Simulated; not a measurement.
# Si2Pt2La, r2SCAN: a self-consistent calculation at fixed positions

Program: an electronic-structure code (development build), plane waves with its own PAW datasets. The cell is disordered. It was generated, and needn't be a real material.

## Input

Lengths are in Å, energies in eV and positions fractional. Keys for the starting density, mixing and convergence are left out.

```yaml
crystal:
  lattice:
    - [4.633109, -0.229967, 0.297536]
    - [-0.270439, 4.914947, -0.330886]
    - [-0.054335, -0.255355, 4.165547]
  atoms:
    - { symbol: Si, position: [0.974586, 0.546193, 0.199275] }
    - { symbol: Si, position: [0.817122, 0.355626, 0.655551] }
    - { symbol: Pt, position: [0.460612, 0.620509, 0.960732] }
    - { symbol: Pt, position: [0.810131, 0.060318, 0.08684] }
    - { symbol: La, position: [0.283793, 0.019543, 0.537951] }
kpoints:
  mp_grid: { grid: [4, 4, 4], shift: [0.0, 0.0, 0.0] }
magnetization:
  spin_polarized: false
scf:
  occupations: { method: gaussian, width: 0.0635 }
  lower_state_search: "off"
hamiltonian:
  pseudopotentials: { kind: paw }
  xc: r2scan
basis:
  ecutwfc: 500
```

## Result

- Free energy: -32618.9926 eV per cell, -6523.7985 eV per atom (its zero depends on the PAW datasets)
- Energy extrapolated to zero smearing: -32618.9895 eV per cell
- Valence electrons: 55
- k-points at the start of the run: 36
- Spin: not polarised

Electrons near each atom are the smooth valence density's integral over a sphere (radii in Å: Si 1.40, Pt 1.40, La 1.40). The spheres may overlap, only waves up to 11 Å⁻¹ are summed, and the values aren't ionic charges.

| Atom | Electrons |
|---|---|
| Si 1 | 3.74 |
| Si 2 | 3.83 |
| Pt 3 | 17.20 |
| Pt 4 | 17.27 |
| La 5 | 8.35 |

Long-wave Fourier components of the smooth valence density, as its integral over the cell times exp(-iG·r), in electrons:

| h k l | d, Å | Re | Im |
|---|---|---|---|
| 0 1 0 | 4.868 | 6.17 | 2.60 |
| 1 0 0 | 4.617 | -6.86 | 5.65 |
| 0 0 1 | 4.136 | 18.4 | -2.52 |
| 1 -1 0 | 3.535 | 3.22 | 16.9 |
| 0 1 -1 | 3.361 | -0.62 | 11.7 |
| 1 1 0 | 3.191 | 16.0 | -2.34 |
| 1 0 1 | 3.145 | 0.26 | 3.94 |
| 1 0 -1 | 3.020 | -12.1 | 14.9 |
| 0 1 1 | 2.978 | -5.50 | -1.06 |
| 1 -1 1 | 2.862 | 9.86 | 22.3 |
| 1 1 -1 | 2.592 | 8.24 | 5.26 |
| 1 -1 -1 | 2.541 | 1.67 | 16.8 |
| 1 1 1 | 2.465 | 18.5 | 3.08 |
| 0 2 0 | 2.434 | 9.47 | -15.1 |

This state isn't known to be the ground state.
